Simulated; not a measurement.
# LaSi2Co2, a composed functional: a self-consistent calculation at fixed positions

Program: an electronic-structure code (development build), plane waves with its own PAW datasets. The cell is strained, with displaced atoms. It was generated, and needn't be a real material.

## Input

Lengths are in Å, energies in eV and positions fractional. Keys for the starting density, mixing and convergence are left out.

```yaml
crystal:
  lattice:
    - [-0.091512, 3.964741, -0.020272]
    - [4.052889, -0.091512, -0.100804]
    - [2.107132, 1.962042, -5.192775]
  atoms:
    - { symbol: La, position: [0.036428, 0.943638, 0.999258], spin: 0.0 }
    - { symbol: Si, position: [0.42682, 0.366898, 0.25342], spin: 0.0 }
    - { symbol: Si, position: [0.590683, 0.600019, 0.711414], spin: 0.0 }
    - { symbol: Co, position: [0.734278, 0.274215, 0.48092], spin: 3.0 }
    - { symbol: Co, position: [0.235111, 0.748437, 0.45327], spin: 3.0 }
kpoints:
  mp_grid: { grid: [5, 5, 4], shift: [0, 0, 0] }
magnetization:
  spin_polarized: true
scf:
  occupations: { method: gaussian, width: 0.0529 }
hamiltonian:
  pseudopotentials: { kind: paw }
  xc:
    exchange: pbe
    correlation: pbe
    exx: { coeff: 0.306, omega: 0.22 }
basis:
  ecutwfc: 420
```

## Result

- Free energy: -17778.1114 eV per cell, -3555.6223 eV per atom (its zero depends on the PAW datasets)
- Energy extrapolated to zero smearing: -17778.1110 eV per cell
- Valence electrons: 53
- k-points at the start of the run: 51
- Spin: collinear
- Total spin moment of the cell: about 0.0 μB

Electrons near each atom are the smooth valence density's integral over a sphere (radii in Å: La 1.40, Si 1.40, Co 1.39). The spheres may overlap, only waves up to 11 Å⁻¹ are summed, and the values aren't ionic charges. The spin moments are the program's own, from other spheres that don't overlap.

| Atom | Electrons | Spin moment, μB |
|---|---|---|
| La 1 | 8.29 | 0.02 |
| Si 2 | 3.95 | 0.00 |
| Si 3 | 3.64 | -0.01 |
| Co 4 | 17.06 | 1.55 |
| Co 5 | 16.90 | -1.71 |

Long-wave Fourier components of the smooth valence density, as its integral over the cell times exp(-iG·r), in electrons:

| h k l | d, Å | Re | Im |
|---|---|---|---|
| 0 0 1 | 5.127 | -22.8 | -6.28 |
| 0 1 1 | 3.829 | 7.96 | 2.24 |
| 1 0 1 | 3.710 | 1.86 | -2.01 |
| 0 1 0 | 3.701 | 0.26 | 1.76 |
| 1 0 0 | 3.681 | 2.16 | -1.06 |
| 1 -1 0 | 2.898 | -19.4 | -6.50 |
| 1 1 1 | 2.768 | -18.4 | -4.82 |
| 0 1 2 | 2.678 | -1.37 | -0.44 |
| 1 0 2 | 2.603 | 7.62 | 1.45 |
| 1 0 -1 | 2.573 | 5.60 | -1.04 |
| 0 0 2 | 2.564 | 22.3 | 8.87 |
| 1 -1 -1 | 2.553 | 25.1 | -2.44 |
| 0 1 -1 | 2.549 | 3.44 | 1.01 |
| 1 -1 1 | 2.494 | 22.9 | 6.92 |

This state isn't known to be the ground state.
